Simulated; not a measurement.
# Tl3Rh3Gd3, a composed functional +U: a self-consistent calculation at fixed positions

Program: an electronic-structure code (development build), plane waves with its own PAW datasets. The cell is a known structure type with other elements put in, at an estimated volume. It was generated, and needn't be a real material.

## Input

Lengths are in Å, energies in eV and positions fractional. Keys for the starting density, mixing and convergence are left out.

```yaml
crystal:
  lattice:
    - [3.886599, 6.731783, 0.0]
    - [-3.886599, 6.731783, 0.0]
    - [0.0, 0.0, 3.810528]
  atoms:
    - { symbol: Tl, position: [0.245, 0.755, 0.0] }
    - { symbol: Tl, position: [0.755, 0.0, 0.0] }
    - { symbol: Tl, position: [0.0, 0.245, 0.0] }
    - { symbol: Rh, position: [0.0, 0.0, 0.5] }
    - { symbol: Rh, position: [0.3333, 0.3334, 0.0] }
    - { symbol: Rh, position: [0.6667, 0.6666, 0.0] }
    - { symbol: Gd, position: [0.585, 0.415, 0.5] }
    - { symbol: Gd, position: [0.415, 0.0, 0.5] }
    - { symbol: Gd, position: [0.0, 0.585, 0.5] }
kpoints:
  mp_grid: { grid: [3, 3, 5], shift: [0.0, 0.0, 0.5] }
magnetization:
  spin_polarized: false
scf:
  occupations: { method: fermi_dirac, width: 0.0518 }
hamiltonian:
  pseudopotentials: { kind: paw }
  xc: { exchange: { slater: 0.68, rpw86: 0.32 }, correlation: pbe }
  hubbard:
    projectors: all-electron-ortho-atomic
    sites:
      - { species: Gd, l: f, u_eff: 5.61 }
      - { species: Rh, l: d, u_eff: 3.55 }
basis:
  ecutwfc: 420
```

## Result

- Free energy: -79962.6408 eV per cell, -8884.7379 eV per atom (its zero depends on the PAW datasets)
- Energy extrapolated to zero smearing: -79962.6149 eV per cell
- Valence electrons: 144
- k-points at the start of the run: 23 (the crystal's symmetry wasn't imposed)
- Spin: not polarised

Electrons near each atom are the smooth valence density's integral over a sphere (radii in Å: Tl 1.40, Rh 1.40, Gd 1.40). The spheres may overlap, only waves up to 11 Å⁻¹ are summed, and the values aren't ionic charges.

| Atom | Electrons |
|---|---|
| Tl 1 | 11.42 |
| Tl 2 | 11.42 |
| Tl 3 | 11.42 |
| Rh 4 | 16.50 |
| Rh 5 | 16.27 |
| Rh 6 | 16.27 |
| Gd 7 | 15.92 |
| Gd 8 | 15.92 |
| Gd 9 | 15.92 |

Eigenvalues of the Hubbard occupation matrices (for one spin):

- Rh 4 4d: 0.82 0.82 0.89 0.89 0.92
- Rh 5 4d: 0.84 0.84 0.85 0.90 0.90
- Rh 6 4d: 0.84 0.84 0.85 0.90 0.90
- Gd 7 4f: 0.00 0.00 0.00 0.96 0.97 0.97 0.99
- Gd 8 4f: 0.00 0.00 0.00 0.96 0.97 0.97 0.99
- Gd 9 4f: 0.00 0.00 0.00 0.96 0.97 0.97 0.99

Long-wave Fourier components of the smooth valence density, as its integral over the cell times exp(-iG·r), in electrons:

| h k l | d, Å | Re | Im |
|---|---|---|---|
| 0 1 0 | 6.732 | 0.51 | 0.00 |
| 1 0 0 | 6.732 | 0.52 | 0.00 |
| 1 1 0 | 6.732 | 0.52 | 0.00 |
| 1 -1 0 | 3.887 | 14.8 | -7.26 |
| 1 2 0 | 3.887 | 14.8 | -7.26 |
| 2 1 0 | 3.887 | 14.8 | 7.26 |
| 0 0 1 | 3.811 | 0.67 | 0.00 |
| 0 2 0 | 3.366 | 15.1 | 0.00 |
| 2 0 0 | 3.366 | 15.0 | 0.00 |
| 2 2 0 | 3.366 | 15.0 | 0.00 |
| 0 1 1 | 3.316 | -7.03 | 0.00 |
| 0 1 -1 | 3.316 | -7.04 | 0.00 |
| 1 0 1 | 3.316 | -7.02 | 0.00 |
| 1 0 -1 | 3.316 | -7.02 | 0.00 |

This state isn't known to be the ground state.
